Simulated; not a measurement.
# As2I6, a composed functional: a self-consistent calculation at fixed positions

Program: an electronic-structure code (development build), plane waves with its own PAW datasets. The cell is a slab in vacuum. It was generated, and needn't be a real material.

## Input

Lengths are in Å, energies in eV and positions fractional. Keys for the starting density, mixing and convergence are left out.

```yaml
crystal:
  lattice:
    - [8.231522, 0.0, 0.0]
    - [-3.215654, -6.424137, 0.0]
    - [0.0, 0.0, 13.478899]
  atoms:
    - { symbol: As, position: [0.431306, 0.469349, 0.292586] }
    - { symbol: As, position: [0.327926, 0.931005, 0.122827] }
    - { symbol: I, position: [0.003262, 0.413389, 0.411385] }
    - { symbol: I, position: [0.167525, 0.511287, 0.099653] }
    - { symbol: I, position: [0.100317, 0.986061, 0.245968] }
    - { symbol: I, position: [0.722958, 0.961976, 0.036651] }
    - { symbol: I, position: [0.554769, 0.847036, 0.326902] }
    - { symbol: I, position: [0.672053, 0.442886, 0.181961] }
kpoints:
  mp_grid: { grid: [3, 3, 1], shift: [0.0, 0.5, 0.0] }
magnetization:
  spin_polarized: false
scf:
  occupations: { method: methfessel_paxton, width: 0.091 }
  lower_state_search: "off"
hamiltonian:
  pseudopotentials: { kind: paw }
  xc: { exchange: { pbe: 0.77, rpbe: 0.23 }, correlation: lyp }
basis:
  ecutwfc: 420
```

## Result

- Free energy: -54779.2326 eV per cell, -6847.4041 eV per atom (its zero depends on the PAW datasets)
- Energy extrapolated to zero smearing: -54779.2344 eV per cell
- Valence electrons: 132
- k-points at the start of the run: 5
- Spin: not polarised

Electrons near each atom are the smooth valence density's integral over a sphere (radii in Å: As 1.40, I 1.40). The spheres may overlap, only waves up to 11 Å⁻¹ are summed, and the values aren't ionic charges.

| Atom | Electrons |
|---|---|
| As 1 | 13.77 |
| As 2 | 13.57 |
| I 3 | 14.97 |
| I 4 | 14.98 |
| I 5 | 15.01 |
| I 6 | 14.98 |
| I 7 | 15.06 |
| I 8 | 15.03 |

Long-wave Fourier components of the smooth valence density, as its integral over the cell times exp(-iG·r), in electrons:

| h k l | d, Å | Re | Im |
|---|---|---|---|
| 0 0 1 | 13.479 | 21.5 | -92.3 |
| 1 0 0 | 7.361 | -7.64 | -6.56 |
| 0 0 2 | 6.739 | -19.7 | -13.8 |
| 1 -1 0 | 6.488 | -8.37 | 20.4 |
| 1 0 1 | 6.460 | -17.1 | 11.3 |
| 1 0 -1 | 6.460 | 3.66 | -11.0 |
| 0 1 0 | 6.424 | -4.75 | 8.23 |
| 1 -1 1 | 5.846 | -1.24 | -5.02 |
| 1 -1 -1 | 5.846 | -4.82 | 1.43 |
| 0 1 1 | 5.799 | 21.5 | 14.2 |
| 0 1 -1 | 5.799 | 9.54 | 1.12 |
| 1 0 2 | 4.971 | 7.79 | 10.9 |
| 1 0 -2 | 4.971 | 24.6 | 9.26 |
| 1 -1 2 | 4.674 | -46.0 | 33.6 |

This state isn't known to be the ground state.
